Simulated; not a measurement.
# Ni2Zr2, PBE: a self-consistent calculation at fixed positions

Program: an electronic-structure code (development build), plane waves with its own PAW datasets. The cell is a known structure type with other elements put in, at an estimated volume, with no exact symmetry. It was generated, and needn't be a real material.

## Input

Lengths are in Å, energies in eV and positions fractional. Keys for the starting density, mixing and convergence are left out.

```yaml
crystal:
  lattice:
    - [3.016804, -0.022272, 0.03002]
    - [-0.022272, 3.069528, -0.010505]
    - [0.06004, -0.02101, 6.01315]
  atoms:
    - { symbol: Ni, position: [0.493294, 0.508482, 0.252224], spin: 1.61, spin_axis: [0.0, 0.0, 1.0] }
    - { symbol: Zr, position: [0.984603, 0.98411, 0.0018035] }
    - { symbol: Ni, position: [0.493294, 0.508482, 0.752224], spin: 1.61, spin_axis: [1.0, 0.0, 0.0] }
    - { symbol: Zr, position: [0.984603, 0.98411, 0.5018035] }
kpoints:
  mp_grid: { grid: [6, 6, 3], shift: [0.0, 0.5, 0.5] }
magnetization:
  noncollinear: true
  spin_orbit: false
scf:
  occupations: { method: fermi_dirac, width: 0.0824 }
hamiltonian:
  pseudopotentials: { kind: paw }
  xc: pbe
basis:
  ecutwfc: 420
```

## Result

The moments were held by a constraint that the input above leaves out: spin_locking {"lock_directions": true}.

- Free energy: -20047.6335 eV per cell, -5011.9084 eV per atom (its zero depends on the PAW datasets)
- Energy extrapolated to zero smearing: -20047.5903 eV per cell
- Valence electrons: 60
- k-points at the start of the run: 54
- Spin: spinor wavefunctions, with every site's spin moment under 0.01 μB

Electrons near each atom are the smooth valence density's integral over a sphere (radii in Å: Ni 1.38, Zr 1.40). The spheres may overlap, only waves up to 11 Å⁻¹ are summed, and the values aren't ionic charges.

| Atom | Electrons |
|---|---|
| Ni 1 | 18.12 |
| Zr 2 | 10.53 |
| Ni 3 | 18.12 |
| Zr 4 | 10.53 |

Long-wave Fourier components of the smooth valence density, as the integral over the cell of the density times exp(-iG·r), in electrons:

| h k l | d, Å | Re | Im |
|---|---|---|---|
| 0 1 0 | 3.069 | -15.4 | 2.72 |
| 1 0 0 | 3.016 | -15.4 | 0.02 |
| 0 0 2 | 3.006 | -15.4 | 0.49 |
| 1 -1 0 | 2.167 | 29.5 | 2.11 |
| 0 1 -2 | 2.155 | 29.4 | 0.32 |
| 1 0 2 | 2.151 | 29.4 | 0.84 |
| 0 1 2 | 2.140 | 29.1 | -1.25 |
| 1 1 0 | 2.136 | 29.0 | 1.14 |
| 1 0 -2 | 2.108 | 28.7 | 2.35 |
| 1 -1 2 | 1.774 | -13.7 | -1.38 |
| 1 1 2 | 1.749 | -13.7 | 1.52 |
| 1 -1 -2 | 1.742 | -13.5 | -2.16 |
| 1 1 -2 | 1.733 | -13.7 | 0.68 |
| 0 2 0 | 1.535 | 18.9 | -1.11 |
